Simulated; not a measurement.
# K4Te3, PBE: a self-consistent calculation at fixed positions

Program: an electronic-structure code (development build), plane waves with its own PAW datasets. The cell is a crystal's, with a point defect. It was generated, and needn't be a real material.

## Input

Lengths are in Å, energies in eV and positions fractional. Keys for the starting density, mixing and convergence are left out.

```yaml
crystal:
  lattice:
    - [-3.52694, 0.006441, 3.480264]
    - [3.558091, -6.90356, 3.498534]
    - [3.464468, 6.822819, 3.430674]
  atoms:
    - { symbol: K, position: [0.995288, 0.01023, 0.985281] }
    - { symbol: K, position: [0.0193, 0.513593, 0.504725] }
    - { symbol: K, position: [0.497423, 0.005908, 0.492268] }
    - { symbol: K, position: [0.50235, 0.505473, 0.014266] }
    - { symbol: Te, position: [0.004832, 0.26879, 0.768644] }
    - { symbol: Te, position: [0.515103, 0.261316, 0.246152] }
    - { symbol: Te, position: [0.522185, 0.751309, 0.748479] }
kpoints:
  mp_grid: { grid: [4, 3, 3], shift: [0.5, 0.5, 0.5] }
magnetization:
  spin_polarized: false
scf:
  occupations: { method: fermi_dirac }
  lower_state_search: "off"
hamiltonian:
  pseudopotentials: { kind: paw }
  xc: pbe
basis:
  ecutwfc: 420
```

## Result

- Free energy: -27095.4107 eV per cell, -3870.7730 eV per atom (its zero depends on the PAW datasets)
- Energy extrapolated to zero smearing: -27095.2360 eV per cell
- Valence electrons: 84
- k-points at the start of the run: 18
- Spin: not polarised

Electrons near each atom are the smooth valence density's integral over a sphere (radii in Å: K 1.40, Te 1.40). The spheres may overlap, only waves up to 11 Å⁻¹ are summed, and the values aren't ionic charges.

| Atom | Electrons |
|---|---|
| K 1 | 7.85 |
| K 2 | 7.84 |
| K 3 | 7.82 |
| K 4 | 7.84 |
| Te 5 | 14.05 |
| Te 6 | 14.07 |
| Te 7 | 14.07 |

Long-wave Fourier components of the smooth valence density, as its integral over the cell times exp(-iG·r), in electrons:

| h k l | d, Å | Re | Im |
|---|---|---|---|
| 0 1 0 | 8.073 | -2.70 | -14.8 |
| 0 0 1 | 7.948 | 1.92 | 14.8 |
| 0 1 -1 | 6.862 | 14.6 | -3.03 |
| 1 0 0 | 4.955 | -13.0 | 2.02 |
| 0 1 1 | 4.932 | -13.5 | -2.23 |
| 1 -1 0 | 4.246 | 0.23 | 12.6 |
| 1 0 -1 | 4.222 | 1.43 | -12.6 |
| 1 1 0 | 4.200 | -1.44 | -11.0 |
| 1 0 1 | 4.187 | 1.12 | 14.8 |
| 0 2 -1 | 4.177 | -0.26 | 12.6 |
| 0 1 -2 | 4.124 | -0.49 | 8.73 |
| 0 2 0 | 4.037 | -9.76 | 1.81 |
| 1 -1 1 | 4.022 | -10.2 | 2.70 |
| 1 1 -1 | 4.012 | -9.86 | 2.32 |

This state isn't known to be the ground state.
